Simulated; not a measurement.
# Cs4Ge4Na2In2, BLYP: a self-consistent calculation at fixed positions

Program: an electronic-structure code (development build), plane waves with its own PAW datasets. The cell is a known structure type with other elements put in, at an estimated volume. It was generated, and needn't be a real material.

## Input

Lengths are in Å, energies in eV and positions fractional. Keys for the starting density, mixing and convergence are left out.

```yaml
crystal:
  lattice:
    - [0.0, 0.0, 6.987715]
    - [7.010491, 0.0, 0.0]
    - [3.505245, 7.853099, -3.493857]
  atoms:
    - { symbol: Cs, position: [0.82266, 0.41528, 0.64532] }
    - { symbol: Cs, position: [0.17734, 0.58472, 0.35468] }
    - { symbol: Cs, position: [0.67734, 0.0606, 0.35468] }
    - { symbol: Cs, position: [0.32266, 0.9394, 0.64532] }
    - { symbol: Ge, position: [0.59868, 0.6155, 0.19736] }
    - { symbol: Ge, position: [0.40132, 0.3845, 0.80264] }
    - { symbol: Ge, position: [0.90132, 0.81286, 0.80264] }
    - { symbol: Ge, position: [0.09868, 0.18714, 0.19736] }
    - { symbol: Na, position: [0.25, 0.0, 0.0] }
    - { symbol: Na, position: [0.75, 0.0, 0.0] }
    - { symbol: In, position: [0.75, 0.5, 0.0] }
    - { symbol: In, position: [0.25, 0.5, 0.0] }
kpoints:
  mp_grid: { grid: [3, 3, 3], shift: [0.0, 0.0, 0.0] }
magnetization:
  spin_polarized: false
scf:
  occupations: { method: fermi_dirac, width: 0.0356 }
  lower_state_search: "off"
hamiltonian:
  pseudopotentials: { kind: paw }
  xc: blyp
basis:
  ecutwfc: 420
```

## Result

- Free energy: -54185.0581 eV per cell, -4515.4215 eV per atom (its zero depends on the PAW datasets)
- Energy extrapolated to zero smearing: -54185.0418 eV per cell
- Valence electrons: 136
- k-points at the start of the run: 8
- Spin: not polarised

Electrons near each atom are the smooth valence density's integral over a sphere (radii in Å: Cs 1.40, Ge 1.40, Na 1.40, In 1.40). The spheres may overlap, only waves up to 11 Å⁻¹ are summed, and the values aren't ionic charges.

| Atom | Electrons |
|---|---|
| Cs 1 | 6.72 |
| Cs 2 | 6.72 |
| Cs 3 | 6.72 |
| Cs 4 | 6.72 |
| Ge 5 | 12.83 |
| Ge 6 | 12.83 |
| Ge 7 | 12.83 |
| Ge 8 | 12.83 |
| Na 9 | 8.33 |
| Na 10 | 8.33 |
| In 11 | 11.53 |
| In 12 | 11.53 |

Long-wave Fourier components of the smooth valence density, as its integral over the cell times exp(-iG·r), in electrons:

| h k l | d, Å | Re | Im |
|---|---|---|---|
| 0 0 1 | 7.853 | 39.6 | 0.00 |
| 0 1 0 | 6.402 | -14.7 | 0.00 |
| 0 1 1 | 6.402 | -14.7 | 0.00 |
| 0 1 2 | 4.195 | -2.64 | 0.00 |
| 0 1 -1 | 4.195 | -2.64 | 0.00 |
| 1 1 1 | 4.187 | -26.7 | 0.00 |
| 1 1 -1 | 4.187 | 26.7 | 0.00 |
| 1 -1 0 | 4.187 | 26.7 | 0.00 |
| 1 -1 -2 | 4.187 | -26.7 | 0.00 |
| 0 0 2 | 3.926 | -6.85 | 0.00 |
| 0 2 1 | 3.505 | -22.4 | 0.00 |
| 2 0 -1 | 3.494 | 26.8 | 0.00 |
| 0 2 0 | 3.201 | 26.1 | 0.00 |
| 0 2 2 | 3.201 | 26.1 | 0.00 |

This state isn't known to be the ground state.
